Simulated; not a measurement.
# Ba2O6MnW, PBE: a self-consistent calculation at fixed positions

Program: an electronic-structure code (development build), plane waves with its own PAW datasets. The cell is strained, with displaced atoms. It was generated, and needn't be a real material.

## Input

Lengths are in Å, energies in eV and positions fractional. Keys for the starting density, mixing and convergence are left out.

```yaml
crystal:
  lattice:
    - [-0.095604, 4.158811, 4.15928]
    - [4.064782, -0.041376, 4.105052]
    - [4.094225, 4.134025, -0.070818]
  atoms:
    - { symbol: Ba, position: [0.236557, 0.259644, 0.254541] }
    - { symbol: Ba, position: [0.766284, 0.773201, 0.724439] }
    - { symbol: O, position: [0.737842, 0.261767, 0.247902] }
    - { symbol: O, position: [0.240718, 0.747485, 0.243714] }
    - { symbol: O, position: [0.261725, 0.753583, 0.747143] }
    - { symbol: O, position: [0.737625, 0.275556, 0.726758] }
    - { symbol: O, position: [0.232379, 0.261953, 0.77057] }
    - { symbol: O, position: [0.763423, 0.716453, 0.254102] }
    - { symbol: Mn, position: [0.984421, 0.005611, 0.983054] }
    - { symbol: W, position: [0.485994, 0.480325, 0.500284] }
kpoints:
  mp_grid: { grid: [4, 4, 4], shift: [0.0, 0.0, 0.5] }
magnetization:
  spin_polarized: false
scf:
  occupations: { method: fermi_dirac }
  lower_state_search: "off"
hamiltonian:
  pseudopotentials: { kind: paw }
  xc: pbe
basis:
  ecutwfc: 420
```

## Result

- Free energy: -29594.2909 eV per cell, -2959.4291 eV per atom (its zero depends on the PAW datasets)
- Energy extrapolated to zero smearing: -29594.1903 eV per cell
- Valence electrons: 85
- k-points at the start of the run: 32
- Spin: not polarised

Electrons near each atom are the smooth valence density's integral over a sphere (radii in Å: Ba 1.40, O 0.95, Mn 1.40, W 1.40). The spheres may overlap, only waves up to 11 Å⁻¹ are summed, and the values aren't ionic charges.

| Atom | Electrons |
|---|---|
| Ba 1 | 7.38 |
| Ba 2 | 7.38 |
| O 3 | 5.67 |
| O 4 | 5.61 |
| O 5 | 5.62 |
| O 6 | 5.66 |
| O 7 | 5.66 |
| O 8 | 5.61 |
| Mn 9 | 14.49 |
| W 10 | 12.65 |

Long-wave Fourier components of the smooth valence density, as the integral over the cell of the density times exp(-iG·r), in electrons:

| h k l | d, Å | Re | Im |
|---|---|---|---|
| 1 0 0 | 4.864 | 3.59 | 0.32 |
| 0 0 1 | 4.825 | 1.00 | 1.15 |
| 0 1 0 | 4.779 | 0.14 | -1.67 |
| 1 1 1 | 4.716 | 1.61 | 0.11 |
| 1 0 1 | 4.167 | 20.8 | 0.46 |
| 1 1 0 | 4.166 | 20.9 | 2.59 |
| 0 1 1 | 4.125 | 20.7 | 2.88 |
| 1 0 -1 | 2.977 | 15.1 | -0.85 |
| 1 -1 0 | 2.955 | 14.8 | -0.44 |
| 0 1 -1 | 2.953 | 14.9 | -2.08 |
| 2 1 1 | 2.940 | 14.1 | 2.60 |
| 1 1 2 | 2.908 | 14.1 | 2.24 |
| 1 2 1 | 2.888 | 14.2 | 2.90 |
| 2 1 0 | 2.532 | 1.64 | -0.09 |

This state isn't known to be the ground state. Spin polarisation was switched off, and a magnetic state may lie much lower.
